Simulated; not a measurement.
# PrSi2Au2, r2SCAN: a self-consistent calculation at fixed positions

Program: an electronic-structure code (development build), plane waves with its own PAW datasets. The cell is strained, with displaced atoms. It was generated, and needn't be a real material.

## Input

Lengths are in Å, energies in eV and positions fractional. Keys for the starting density, mixing and convergence are left out.

```yaml
crystal:
  lattice:
    - [-0.020908, 4.361044, 0.009903]
    - [4.360968, -0.020908, 0.013217]
    - [2.154381, 2.158342, -5.051697]
  atoms:
    - { symbol: Pr, position: [0.975293, 0.994069, 0.003394] }
    - { symbol: Si, position: [0.380885, 0.367679, 0.233981] }
    - { symbol: Si, position: [0.616289, 0.608369, 0.795702] }
    - { symbol: Au, position: [0.738751, 0.247932, 0.496712] }
    - { symbol: Au, position: [0.231819, 0.732294, 0.512903] }
kpoints:
  mp_grid: { grid: [5, 5, 4], shift: [0.0, 0.0, 0.5] }
magnetization:
  spin_polarized: true
scf:
  occupations: { method: fermi_dirac }
hamiltonian:
  pseudopotentials: { kind: paw }
  xc: r2scan
basis:
  ecutwfc: 500
```

## Result

- Free energy: -34557.0782 eV per cell, -6911.4156 eV per atom (its zero depends on the PAW datasets)
- Energy extrapolated to zero smearing: -34557.0347 eV per cell
- Valence electrons: 59
- k-points at the start of the run: 50
- Spin: collinear
- Total spin moment of the cell: about 2.3 μB

Electrons near each atom are the smooth valence density's integral over a sphere (radii in Å: Pr 1.40, Si 1.40, Au 1.40). The spheres may overlap, only waves up to 11 Å⁻¹ are summed, and the values aren't ionic charges. The spin moments are the program's own, from other spheres that don't overlap.

| Atom | Electrons | Spin moment, μB |
|---|---|---|
| Pr 1 | 10.41 | 2.20 |
| Si 2 | 3.63 | -0.01 |
| Si 3 | 3.57 | -0.01 |
| Au 4 | 18.02 | -0.01 |
| Au 5 | 18.02 | -0.01 |

Long-wave Fourier components of the smooth valence density, as its integral over the cell times exp(-iG·r), in electrons:

| h k l | d, Å | Re | Im |
|---|---|---|---|
| 0 0 1 | 5.063 | -21.3 | 0.66 |
| 0 1 0 | 4.014 | 3.51 | -0.01 |
| 1 0 0 | 4.012 | 5.40 | 1.26 |
| 1 0 1 | 3.998 | 5.39 | 1.37 |
| 0 1 1 | 3.996 | 4.51 | 0.18 |
| 1 -1 0 | 3.099 | -16.0 | -0.21 |
| 1 1 1 | 3.069 | -15.8 | -2.03 |
| 0 1 -1 | 2.677 | 7.46 | 0.58 |
| 1 0 -1 | 2.675 | 3.75 | 0.71 |
| 1 0 2 | 2.663 | 3.45 | 0.39 |
| 0 1 2 | 2.661 | 6.24 | -0.07 |
| 1 -1 1 | 2.644 | 25.5 | 0.41 |
| 1 -1 -1 | 2.642 | 25.5 | 1.90 |
| 1 1 0 | 2.633 | 24.9 | 4.06 |

This state isn't known to be the ground state. An open f shell has many self-consistent states, and a run often ends in a higher one.
